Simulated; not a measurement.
# AuTmSn, r2SCAN: a self-consistent calculation at fixed positions

Program: an electronic-structure code (development build), plane waves with its own PAW datasets. The cell is strained, with displaced atoms. It was generated, and needn't be a real material.

## Input

Lengths are in Å, energies in eV and positions fractional. Keys for the starting density, mixing and convergence are left out.

```yaml
crystal:
  lattice:
    - [0.174986, 3.340622, 3.318342]
    - [3.387182, 0.10625, 3.387078]
    - [3.425788, 3.447964, 0.067644]
  atoms:
    - { symbol: Au, position: [0.267362, 0.215313, 0.24214] }
    - { symbol: Tm, position: [0.498421, 0.517547, 0.508412] }
    - { symbol: Sn, position: [0.033997, 0.98755, 0.989725] }
kpoints:
  mp_grid: { grid: [5, 5, 5], shift: [0.0, 0.0, 0.0] }
magnetization:
  spin_polarized: false
scf:
  occupations: { method: fermi_dirac }
  lower_state_search: standard
hamiltonian:
  pseudopotentials: { kind: paw }
  xc: r2scan
basis:
  ecutwfc: 500
```

## Result

- Free energy: -32126.3007 eV per cell, -10708.7669 eV per atom (its zero depends on the PAW datasets)
- Energy extrapolated to zero smearing: -32126.1306 eV per cell
- Valence electrons: 56
- k-points at the start of the run: 63
- Spin: not polarised

Electrons near each atom are the smooth valence density's integral over a sphere (radii in Å: Au 1.40, Tm 1.40, Sn 1.40). The spheres may overlap, only waves up to 11 Å⁻¹ are summed, and the values aren't ionic charges.

| Atom | Electrons |
|---|---|
| Au 1 | 18.07 |
| Tm 2 | 20.93 |
| Sn 3 | 12.30 |

Long-wave Fourier components of the smooth valence density, as its integral over the cell times exp(-iG·r), in electrons:

| h k l | d, Å | Re | Im |
|---|---|---|---|
| 1 1 1 | 3.974 | -10.1 | 16.2 |
| 0 0 1 | 3.868 | -7.28 | -12.5 |
| 0 1 0 | 3.809 | -4.84 | -10.9 |
| 1 0 0 | 3.705 | -9.66 | -15.9 |
| 1 0 1 | 3.336 | 12.7 | -1.29 |
| 1 1 0 | 3.317 | 12.7 | -4.27 |
| 0 1 1 | 3.312 | 12.9 | -4.80 |
| 1 1 2 | 2.429 | 29.2 | -0.92 |
| 1 2 1 | 2.393 | 28.1 | -0.11 |
| 0 1 -1 | 2.355 | 28.6 | 0.83 |
| 2 1 1 | 2.349 | 28.3 | -3.24 |
| 1 0 -1 | 2.297 | 27.6 | -2.23 |
| 1 -1 0 | 2.278 | 26.9 | -2.95 |
| 1 2 2 | 2.058 | -2.99 | -2.49 |

This state isn't known to be the ground state.
